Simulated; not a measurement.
# Mo4Te8, r2SCAN: a self-consistent calculation at fixed positions

Program: an electronic-structure code (development build), plane waves with its own PAW datasets. The cell is strained, with displaced atoms. It was generated, and needn't be a real material.

## Input

Lengths are in Å, energies in eV and positions fractional. Keys for the starting density, mixing and convergence are left out.

```yaml
crystal:
  lattice:
    - [5.341387, 3.02005, -0.053087]
    - [-1.787842, 3.032833, 0.014582]
    - [1.642511, 3.015742, 14.095525]
  atoms:
    - { symbol: Mo, position: [0.009047, 0.316722, 0.265393] }
    - { symbol: Mo, position: [0.515432, 0.883249, 0.250761] }
    - { symbol: Mo, position: [0.416037, 0.100131, 0.739341] }
    - { symbol: Mo, position: [0.952941, 0.596667, 0.750275] }
    - { symbol: Te, position: [0.40535, 0.666109, 0.624356] }
    - { symbol: Te, position: [0.854253, 0.155524, 0.63067] }
    - { symbol: Te, position: [0.298534, 0.936222, 0.124327] }
    - { symbol: Te, position: [0.785193, 0.375309, 0.115713] }
    - { symbol: Te, position: [0.233283, 0.604224, 0.887702] }
    - { symbol: Te, position: [0.688038, 0.952292, 0.874582] }
    - { symbol: Te, position: [0.082517, 0.793663, 0.387987] }
    - { symbol: Te, position: [0.638521, 0.343825, 0.379809] }
kpoints:
  mp_grid: { grid: [3, 5, 2], shift: [0.0, 0.0, 0.0] }
magnetization:
  spin_polarized: false
scf:
  occupations: { method: fermi_dirac, width: 0.0429 }
  lower_state_search: "off"
hamiltonian:
  pseudopotentials: { kind: paw }
  xc: r2scan
basis:
  ecutwfc: 500
```

## Result

- Free energy: -75827.9561 eV per cell, -6318.9963 eV per atom (its zero depends on the PAW datasets)
- Energy extrapolated to zero smearing: -75827.9516 eV per cell
- Valence electrons: 184
- k-points at the start of the run: 16
- Spin: not polarised

Electrons near each atom are the smooth valence density's integral over a sphere (radii in Å: Mo 1.40, Te 1.40). The spheres may overlap, only waves up to 11 Å⁻¹ are summed, and the values aren't ionic charges.

| Atom | Electrons |
|---|---|
| Mo 1 | 12.72 |
| Mo 2 | 12.63 |
| Mo 3 | 12.94 |
| Mo 4 | 12.62 |
| Te 5 | 14.46 |
| Te 6 | 14.29 |
| Te 7 | 14.23 |
| Te 8 | 14.13 |
| Te 9 | 14.17 |
| Te 10 | 14.18 |
| Te 11 | 14.28 |
| Te 12 | 14.28 |

Long-wave Fourier components of the smooth valence density, as its integral over the cell times exp(-iG·r), in electrons:

| h k l | d, Å | Re | Im |
|---|---|---|---|
| 0 0 1 | 14.113 | -1.62 | 1.46 |
| 0 0 2 | 7.056 | -43.0 | 0.62 |
| 1 0 0 | 6.016 | -3.65 | 4.15 |
| 1 0 1 | 5.973 | -1.13 | -8.85 |
| 1 0 -1 | 5.179 | -6.31 | -0.39 |
| 1 0 2 | 5.099 | -0.03 | 6.36 |
| 0 0 3 | 4.704 | 6.94 | -3.52 |
| 1 0 -2 | 4.190 | 0.53 | -6.04 |
| 1 0 3 | 4.119 | 5.67 | -4.71 |
| 0 0 4 | 3.528 | -48.7 | 5.41 |
| 0 1 1 | 3.496 | -6.20 | 3.22 |
| 0 1 0 | 3.489 | 4.45 | 5.62 |
| 1 0 -3 | 3.396 | 1.41 | 10.8 |
| 1 0 4 | 3.343 | 10.5 | -8.45 |

This state isn't known to be the ground state.
